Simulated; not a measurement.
# NdYb2K, PBE: a self-consistent calculation at fixed positions

Program: an electronic-structure code (development build), plane waves with its own PAW datasets. The cell is a known structure type with other elements put in, at an estimated volume. It was generated, and needn't be a real material.

## Input

Lengths are in Å, energies in eV and positions fractional. Keys for the starting density, mixing and convergence are left out.

```yaml
crystal:
  lattice:
    - [2.1699125, 3.7583948, 0.0]
    - [-2.1699125, 3.7583948, 0.0]
    - [0.0, -2.50559686, 7.72200248]
  atoms:
    - { symbol: Nd, position: [0.0, 0.0, 0.0] }
    - { symbol: Yb, position: [0.26155, 0.26155, 0.78465] }
    - { symbol: Yb, position: [0.73845, 0.73845, 0.21535] }
    - { symbol: K, position: [0.5, 0.5, 0.5] }
kpoints:
  mp_grid: { grid: [5, 5, 3], shift: [0.5, 0.5, 0.5] }
magnetization:
  spin_polarized: true
scf:
  occupations: { method: fermi_dirac, width: 0.1021 }
hamiltonian:
  pseudopotentials: { kind: paw }
  xc: pbe
basis:
  ecutwfc: 420
```

## Result

- Free energy: -36455.7350 eV per cell, -9113.9337 eV per atom (its zero depends on the PAW datasets)
- Energy extrapolated to zero smearing: -36455.5904 eV per cell
- Valence electrons: 71
- k-points at the start of the run: 24
- Spin: collinear
- Total spin moment of the cell: about 3.7 μB

Electrons near each atom are the smooth valence density's integral over a sphere (radii in Å: Nd 1.40, Yb 1.40, K 1.40). The spheres may overlap, only waves up to 11 Å⁻¹ are summed, and the values aren't ionic charges. The spin moments are the program's own, from other spheres that don't overlap.

| Atom | Electrons | Spin moment, μB |
|---|---|---|
| Nd 1 | 11.83 | 3.41 |
| Yb 2 | 22.15 | 0.01 |
| Yb 3 | 22.15 | 0.01 |
| K 4 | 7.94 | -0.01 |

Long-wave Fourier components of the smooth valence density, as its integral over the cell times exp(-iG·r), in electrons:

| h k l | d, Å | Re | Im |
|---|---|---|---|
| 0 0 1 | 7.722 | 14.0 | 0.00 |
| 0 0 2 | 3.861 | -19.1 | 0.00 |
| 1 0 0 | 3.710 | -0.34 | 0.00 |
| 0 1 0 | 3.710 | -0.34 | 0.00 |
| 1 1 -1 | 3.710 | -0.34 | 0.00 |
| 1 0 -1 | 3.575 | -21.8 | 0.00 |
| 1 1 0 | 3.575 | -21.8 | 0.00 |
| 0 1 -1 | 3.575 | -21.8 | 0.00 |
| 1 0 1 | 3.153 | 44.3 | 0.00 |
| 0 1 1 | 3.153 | 44.3 | 0.00 |
| 1 1 -2 | 3.153 | 44.3 | 0.00 |
| 1 0 -2 | 2.919 | -10.1 | 0.00 |
| 1 1 1 | 2.919 | -10.1 | 0.00 |
| 0 1 -2 | 2.919 | -10.1 | 0.00 |

This state isn't known to be the ground state. An open f shell has many self-consistent states, and a run often ends in a higher one.
